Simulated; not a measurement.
# Ni2S2Tl, PBEsol +U: a self-consistent calculation at fixed positions

Program: an electronic-structure code (development build), plane waves with its own PAW datasets. The cell is strained, with displaced atoms. It was generated, and needn't be a real material.

## Input

Lengths are in Å, energies in eV and positions fractional. Keys for the starting density, mixing and convergence are left out.

```yaml
crystal:
  lattice:
    - [0.008548, 3.759773, 0.007996]
    - [3.760468, 0.008548, -0.013828]
    - [1.907792, 1.870696, -6.379842]
  atoms:
    - { symbol: Ni, position: [0.768496, 0.258109, 0.492306] }
    - { symbol: Ni, position: [0.251196, 0.76333, 0.511108] }
    - { symbol: S, position: [0.340579, 0.356382, 0.284116] }
    - { symbol: S, position: [0.621179, 0.620094, 0.718167] }
    - { symbol: Tl, position: [0.983676, 0.029823, 0.994742] }
kpoints:
  mp_grid: { grid: [5, 5, 3], shift: [0.0, 0.0, 0.5] }
magnetization:
  spin_polarized: true
scf:
  occupations: { method: fermi_dirac }
hamiltonian:
  pseudopotentials: { kind: paw }
  xc: pbesol
  hubbard:
    projectors: all-electron-ortho-atomic
    sites: [{ species: Ni, l: d, u_eff: 3.15 }]
    double_counting: amf
basis:
  ecutwfc: 420
```

## Result

- Free energy: -24677.0112 eV per cell, -4935.4022 eV per atom (its zero depends on the PAW datasets)
- Energy extrapolated to zero smearing: -24676.9637 eV per cell
- Valence electrons: 61
- k-points at the start of the run: 38
- Spin: collinear
- Total spin moment of the cell: about 2.0 μB

Electrons near each atom are the smooth valence density's integral over a sphere (radii in Å: Ni 1.38, S 1.32, Tl 1.40). The spheres may overlap, only waves up to 11 Å⁻¹ are summed, and the values aren't ionic charges. The spin moments are the program's own, from other spheres that don't overlap.

| Atom | Electrons | Spin moment, μB |
|---|---|---|
| Ni 1 | 17.79 | 0.82 |
| Ni 2 | 17.78 | 0.85 |
| S 3 | 5.42 | 0.08 |
| S 4 | 5.43 | 0.08 |
| Tl 5 | 11.19 | 0.02 |

Long-wave Fourier components of the smooth valence density, as its integral over the cell times exp(-iG·r), in electrons:

| h k l | d, Å | Re | Im |
|---|---|---|---|
| 0 0 1 | 6.377 | -24.4 | 0.73 |
| 0 1 1 | 3.614 | 1.95 | -1.34 |
| 1 0 0 | 3.611 | 5.46 | 0.24 |
| 1 0 1 | 3.602 | 4.03 | 0.63 |
| 0 1 0 | 3.600 | 3.95 | -1.90 |
| 0 0 2 | 3.188 | 29.7 | -0.04 |
| 0 1 2 | 2.827 | 14.1 | -0.82 |
| 1 0 -1 | 2.822 | 7.48 | 1.08 |
| 1 0 2 | 2.810 | 8.69 | 1.60 |
| 0 1 -1 | 2.806 | 11.3 | -1.10 |
| 1 1 1 | 2.665 | -15.2 | 4.07 |
| 1 -1 0 | 2.653 | -15.5 | 1.75 |
| 1 1 2 | 2.461 | 28.5 | -3.94 |
| 1 1 0 | 2.457 | 29.0 | -3.71 |

This state isn't known to be the ground state.
